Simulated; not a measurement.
# HgSe, PBE: a self-consistent calculation at fixed positions

Program: an electronic-structure code (development build), plane waves with its own PAW datasets. The cell is a known structure type with other elements put in, then strained and with its atoms displaced. It was generated, and needn't be a real material.

## Input

Lengths are in Å, energies in eV and positions fractional. Keys for the starting density, mixing and convergence are left out.

```yaml
crystal:
  lattice:
    - [0.026654, 3.025323, 3.064883]
    - [3.059752, -0.005084, 3.096621]
    - [3.086603, 3.083913, -0.031936]
  atoms:
    - { symbol: Hg, position: [0.006261, 0.001908, 0.997907] }
    - { symbol: Se, position: [0.256974, 0.253644, 0.233104] }
kpoints:
  mp_grid: { grid: [5, 5, 5], shift: [0.0, 0.0, 0.0] }
magnetization:
  spin_polarized: false
scf:
  occupations: { method: fermi_dirac }
  lower_state_search: "off"
hamiltonian:
  pseudopotentials: { kind: paw }
  xc: pbe
basis:
  ecutwfc: 420
```

## Result

- Free energy: -19282.8980 eV per cell, -9641.4490 eV per atom (its zero depends on the PAW datasets)
- Energy extrapolated to zero smearing: -19282.8958 eV per cell
- Valence electrons: 36
- k-points at the start of the run: 63
- Spin: not polarised

Electrons near each atom are the smooth valence density's integral over a sphere (radii in Å: Hg 1.40, Se 1.40). The spheres may overlap, only waves up to 11 Å⁻¹ are summed, and the values aren't ionic charges.

| Atom | Electrons |
|---|---|
| Hg 1 | 18.60 |
| Se 2 | 15.03 |

Long-wave Fourier components of the smooth valence density, as its integral over the cell times exp(-iG·r), in electrons:

| h k l | d, Å | Re | Im |
|---|---|---|---|
| 0 0 1 | 3.591 | 15.5 | -11.8 |
| 0 1 0 | 3.549 | 13.8 | -12.1 |
| 1 1 1 | 3.542 | 13.6 | 11.4 |
| 1 0 0 | 3.501 | 13.4 | -12.4 |
| 1 1 0 | 3.096 | 1.72 | 0.08 |
| 0 1 1 | 3.059 | 1.72 | -0.91 |
| 1 0 1 | 3.056 | 1.70 | -1.02 |
| 0 1 -1 | 2.198 | 17.4 | -1.31 |
| 1 1 2 | 2.181 | 17.2 | 0.99 |
| 1 2 1 | 2.176 | 17.2 | -0.31 |
| 1 0 -1 | 2.176 | 17.1 | -1.71 |
| 2 1 1 | 2.153 | 17.0 | -0.71 |
| 1 -1 0 | 2.144 | 16.9 | -0.41 |
| 1 1 -1 | 1.877 | 5.71 | -7.59 |

This state isn't known to be the ground state.
